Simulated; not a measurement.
# Pb2Pt2, a composed functional: a self-consistent calculation at fixed positions

Program: an electronic-structure code (development build), plane waves with its own PAW datasets. The cell is disordered. It was generated, and needn't be a real material.

## Input

Lengths are in Å, energies in eV and positions fractional. Keys for the starting density, mixing and convergence are left out.

```yaml
crystal:
  lattice:
    - [4.696027, -0.005302, 0.292329]
    - [0.2704, 3.960322, -0.3653]
    - [0.336879, -0.87351, 4.955027]
  atoms:
    - { symbol: Pb, position: [0.260329, 0.269767, 0.71225] }
    - { symbol: Pb, position: [0.075597, 0.838951, 0.214181] }
    - { symbol: Pt, position: [0.731854, 0.686835, 0.673434] }
    - { symbol: Pt, position: [0.678277, 0.324631, 0.083572] }
kpoints:
  mp_grid: { grid: [4, 5, 4], shift: [0.5, 0.0, 0.5] }
magnetization:
  spin_polarized: false
scf:
  occupations: { method: fermi_dirac }
  lower_state_search: "off"
hamiltonian:
  pseudopotentials: { kind: paw }
  xc: { exchange: b88, correlation: lyp }
basis:
  ecutwfc: 420
```

## Result

- Free energy: -48966.9648 eV per cell, -12241.7412 eV per atom (its zero depends on the PAW datasets)
- Energy extrapolated to zero smearing: -48966.9257 eV per cell
- Valence electrons: 64
- k-points at the start of the run: 40
- Spin: not polarised

Electrons near each atom are the smooth valence density's integral over a sphere (radii in Å: Pb 1.40, Pt 1.40). The spheres may overlap, only waves up to 11 Å⁻¹ are summed, and the values aren't ionic charges.

| Atom | Electrons |
|---|---|
| Pb 1 | 12.10 |
| Pb 2 | 12.11 |
| Pt 3 | 16.91 |
| Pt 4 | 16.91 |

Long-wave Fourier components of the smooth valence density, as its integral over the cell times exp(-iG·r), in electrons:

| h k l | d, Å | Re | Im |
|---|---|---|---|
| 0 0 1 | 4.818 | 5.75 | 5.60 |
| 1 0 0 | 4.644 | 0.63 | 12.3 |
| 0 1 0 | 3.833 | -7.22 | -0.93 |
| 1 0 1 | 3.624 | -3.01 | -1.53 |
| 0 1 -1 | 3.490 | -1.16 | -4.23 |
| 1 0 -1 | 3.120 | -1.19 | 10.5 |
| 1 1 0 | 3.110 | 0.48 | -0.34 |
| 1 -1 0 | 2.824 | 11.2 | -17.5 |
| 1 -1 1 | 2.815 | -20.2 | 10.7 |
| 1 1 -1 | 2.765 | 9.25 | 27.6 |
| 0 1 1 | 2.671 | -1.56 | -14.1 |
| 1 1 1 | 2.483 | 19.4 | -19.7 |
| 0 0 2 | 2.409 | -10.8 | -19.5 |
| 0 1 -2 | 2.342 | -1.45 | -12.1 |

This state isn't known to be the ground state.
